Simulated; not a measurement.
# Br15ClSr8, PBE: a self-consistent calculation at fixed positions

Program: an electronic-structure code (development build), plane waves with its own PAW datasets. The cell is a crystal's, with a point defect. It was generated, and needn't be a real material.

## Input

Lengths are in Å, energies in eV and positions fractional. Keys for the starting density, mixing and convergence are left out.

```yaml
crystal:
  lattice:
    - [9.193764, -0.107952, 0.178456]
    - [-0.134001, 11.108959, 0.043186]
    - [0.166818, 0.032522, 8.44623]
  atoms:
    - { symbol: Br, position: [0.123964, 0.10164, 0.131583] }
    - { symbol: Br, position: [0.134063, 0.116744, 0.623098] }
    - { symbol: Br, position: [0.890135, 0.901023, 0.371651] }
    - { symbol: Br, position: [0.876954, 0.890978, 0.861242] }
    - { symbol: Br, position: [0.621587, 0.399379, 0.385985] }
    - { symbol: Br, position: [0.630133, 0.399726, 0.883264] }
    - { symbol: Br, position: [0.394609, 0.597121, 0.129828] }
    - { symbol: Br, position: [0.377301, 0.589588, 0.629676] }
    - { symbol: Br, position: [0.830872, 0.610552, 0.119319] }
    - { symbol: Br, position: [0.836333, 0.603503, 0.61858] }
    - { symbol: Br, position: [0.165941, 0.393588, 0.376456] }
    - { symbol: Br, position: [0.146029, 0.393037, 0.861118] }
    - { symbol: Br, position: [0.340158, 0.88862, 0.367795] }
    - { symbol: Br, position: [0.347447, 0.878716, 0.880321] }
    - { symbol: Br, position: [0.658796, 0.112299, 0.117424] }
    - { symbol: Cl, position: [0.667275, 0.111377, 0.617244] }
    - { symbol: Sr, position: [0.1109, 0.813057, 0.111917] }
    - { symbol: Sr, position: [0.106611, 0.80798, 0.62991] }
    - { symbol: Sr, position: [0.896959, 0.194016, 0.368197] }
    - { symbol: Sr, position: [0.886359, 0.184476, 0.866742] }
    - { symbol: Sr, position: [0.612891, 0.677845, 0.395622] }
    - { symbol: Sr, position: [0.614148, 0.689637, 0.881275] }
    - { symbol: Sr, position: [0.387152, 0.319891, 0.118396] }
    - { symbol: Sr, position: [0.390702, 0.313304, 0.638539] }
kpoints:
  mp_grid: { grid: [2, 2, 2], shift: [0.0, 0.5, 0.5] }
magnetization:
  spin_polarized: false
scf:
  occupations: { method: fermi_dirac }
  lower_state_search: "off"
hamiltonian:
  pseudopotentials: { kind: paw }
  xc: pbe
total_charge: -1
basis:
  ecutwfc: 420
```

## Result

- Free energy: -71223.4523 eV per cell, -2967.6438 eV per atom (its zero depends on the PAW datasets)
- Energy extrapolated to zero smearing: -71223.3908 eV per cell
- Valence electrons: 193
- k-points at the start of the run: 4
- Spin: not polarised

Electrons near each atom are the smooth valence density's integral over a sphere (radii in Å: Br 1.40, Cl 1.28, Sr 1.40). The spheres may overlap, only waves up to 11 Å⁻¹ are summed, and the values aren't ionic charges.

| Atom | Electrons |
|---|---|
| Br 1 | 6.12 |
| Br 2 | 6.12 |
| Br 3 | 6.11 |
| Br 4 | 6.13 |
| Br 5 | 6.12 |
| Br 6 | 6.12 |
| Br 7 | 6.14 |
| Br 8 | 6.13 |
| Br 9 | 6.11 |
| Br 10 | 6.11 |
| Br 11 | 6.10 |
| Br 12 | 6.10 |
| Br 13 | 6.08 |
| Br 14 | 6.11 |
| Br 15 | 6.10 |
| Cl 16 | 6.19 |
| Sr 17 | 7.98 |
| Sr 18 | 7.96 |
| Sr 19 | 7.95 |
| Sr 20 | 7.96 |
| Sr 21 | 7.99 |
| Sr 22 | 7.99 |
| Sr 23 | 7.97 |
| Sr 24 | 7.99 |

Long-wave Fourier components of the smooth valence density, as its integral over the cell times exp(-iG·r), in electrons:

| h k l | d, Å | Re | Im |
|---|---|---|---|
| 0 1 0 | 11.106 | -2.89 | -0.58 |
| 1 0 0 | 9.186 | -0.13 | 1.02 |
| 0 0 1 | 8.441 | 0.01 | 2.36 |
| 1 -1 0 | 7.164 | 28.4 | -0.05 |
| 1 1 0 | 6.997 | 27.1 | -0.97 |
| 0 1 1 | 6.748 | 0.86 | 0.67 |
| 0 1 -1 | 6.693 | 1.10 | 2.21 |
| 1 0 1 | 6.341 | -1.70 | 0.24 |
| 1 0 -1 | 6.097 | 0.07 | -0.30 |
| 0 2 0 | 5.553 | -20.3 | -0.01 |
| 1 -1 1 | 5.531 | -1.63 | -1.39 |
| 1 1 1 | 5.482 | -1.77 | -1.47 |
| 1 -1 -1 | 5.395 | -0.14 | -0.25 |
| 1 1 -1 | 5.296 | 2.92 | 1.51 |

This state isn't known to be the ground state.
